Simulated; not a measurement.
# Te2I2Bi2, r2SCAN: a self-consistent calculation at fixed positions

Program: an electronic-structure code (development build), plane waves with its own PAW datasets. The cell is strained, with displaced atoms. It was generated, and needn't be a real material.

## Input

Lengths are in Å, energies in eV and positions fractional. Keys for the starting density, mixing and convergence are left out.

```yaml
crystal:
  lattice:
    - [6.531048, 3.734462, -0.029533]
    - [-2.157391, 3.700471, 0.030488]
    - [-0.047198, 0.028117, 6.735566]
  atoms:
    - { symbol: Te, position: [0.346168, 0.030045, 0.434294] }
    - { symbol: Te, position: [0.85852, 0.532666, 0.436695] }
    - { symbol: I, position: [0.176234, 0.519361, 0.732222] }
    - { symbol: I, position: [0.670039, 0.990768, 0.724869] }
    - { symbol: Bi, position: [0.998506, 0.064667, 0.045112] }
    - { symbol: Bi, position: [0.54191, 0.508664, 0.026447] }
kpoints:
  mp_grid: { grid: [3, 4, 3], shift: [0.5, 0.5, 0.0] }
magnetization:
  spin_polarized: false
scf:
  occupations: { method: fermi_dirac }
  lower_state_search: "off"
hamiltonian:
  pseudopotentials: { kind: paw }
  xc: r2scan
basis:
  ecutwfc: 500
```

## Result

- Free energy: -53865.4912 eV per cell, -8977.5819 eV per atom (its zero depends on the PAW datasets)
- Energy extrapolated to zero smearing: -53865.4416 eV per cell
- Valence electrons: 96
- k-points at the start of the run: 18
- Spin: not polarised

Electrons near each atom are the smooth valence density's integral over a sphere (radii in Å: Te 1.40, I 1.40, Bi 1.40). The spheres may overlap, only waves up to 11 Å⁻¹ are summed, and the values aren't ionic charges.

| Atom | Electrons |
|---|---|
| Te 1 | 13.96 |
| Te 2 | 13.97 |
| I 3 | 15.01 |
| I 4 | 15.03 |
| Bi 5 | 12.59 |
| Bi 6 | 12.61 |

Long-wave Fourier components of the smooth valence density, as the integral over the cell of the density times exp(-iG·r), in electrons:

| h k l | d, Å | Re | Im |
|---|---|---|---|
| 1 0 0 | 7.523 | 0.83 | 2.57 |
| 0 0 1 | 6.735 | -5.11 | 12.7 |
| 1 0 -1 | 5.037 | -0.81 | 5.02 |
| 1 0 1 | 4.998 | 0.17 | 1.02 |
| 0 1 0 | 4.283 | -0.75 | -1.09 |
| 2 0 0 | 3.761 | -1.84 | -2.91 |
| 1 -1 0 | 3.735 | -3.06 | 2.48 |
| 1 1 0 | 3.709 | -8.72 | -0.22 |
| 0 1 1 | 3.638 | -4.44 | -4.49 |
| 0 1 -1 | 3.591 | 1.47 | -2.42 |
| 0 0 2 | 3.368 | 8.55 | 1.71 |
| 2 0 -1 | 3.295 | -2.32 | -5.89 |
| 1 -1 -1 | 3.289 | 50.3 | 26.5 |
| 2 0 1 | 3.273 | 46.7 | -32.9 |

This state isn't known to be the ground state.
